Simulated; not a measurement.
# CoSb, PBE: a self-consistent calculation at fixed positions

Program: an electronic-structure code (development build), plane waves with its own PAW datasets. The cell is a known structure type with other elements put in, at an estimated volume. It was generated, and needn't be a real material.

## Input

Lengths are in Å, energies in eV and positions fractional. Keys for the starting density, mixing and convergence are left out.

```yaml
crystal:
  lattice:
    - [0.0, 2.921931, 2.921931]
    - [2.921931, 0.0, 2.921931]
    - [2.921931, 2.921931, 0.0]
  atoms:
    - { symbol: Co, position: [0.0, 0.0, 0.0] }
    - { symbol: Sb, position: [0.25, 0.25, 0.25] }
kpoints:
  mp_grid: { grid: [5, 5, 5], shift: [0.0, 0.0, 0.0] }
magnetization:
  spin_polarized: false
scf:
  occupations: { method: fermi_dirac }
  lower_state_search: "off"
hamiltonian:
  pseudopotentials: { kind: paw }
  xc: pbe
basis:
  ecutwfc: 420
```

## Result

- Free energy: -11609.7425 eV per cell, -5804.8713 eV per atom (its zero depends on the PAW datasets)
- Energy extrapolated to zero smearing: -11609.7126 eV per cell
- Valence electrons: 32
- k-points at the start of the run: 10
- Spin: not polarised

Electrons near each atom are the smooth valence density's integral over a sphere (radii in Å: Co 1.39, Sb 1.40). The spheres may overlap, only waves up to 11 Å⁻¹ are summed, and the values aren't ionic charges.

| Atom | Electrons |
|---|---|
| Co 1 | 16.62 |
| Sb 2 | 13.25 |

Long-wave Fourier components of the smooth valence density, as the integral over the cell of the density times exp(-iG·r), in electrons:

| h k l | d, Å | Re | Im |
|---|---|---|---|
| 0 0 1 | 3.374 | 13.3 | -9.67 |
| 0 1 0 | 3.374 | 13.3 | -9.67 |
| 1 0 0 | 3.374 | 13.3 | -9.67 |
| 1 1 1 | 3.374 | 13.3 | 9.67 |
| 0 1 1 | 2.922 | 3.76 | 0.00 |
| 1 0 1 | 2.922 | 3.76 | 0.00 |
| 1 1 0 | 2.922 | 3.76 | 0.00 |
| 0 1 -1 | 2.066 | 16.0 | 0.00 |
| 1 0 -1 | 2.066 | 16.0 | 0.00 |
| 1 1 2 | 2.066 | 16.0 | 0.00 |
| 1 2 1 | 2.066 | 16.0 | 0.00 |
| 1 -1 0 | 2.066 | 16.0 | 0.00 |
| 2 1 1 | 2.066 | 16.0 | 0.00 |
| 0 1 2 | 1.762 | 8.50 | 4.93 |

This state isn't known to be the ground state. Spin polarisation was switched off, and a magnetic state may lie much lower.
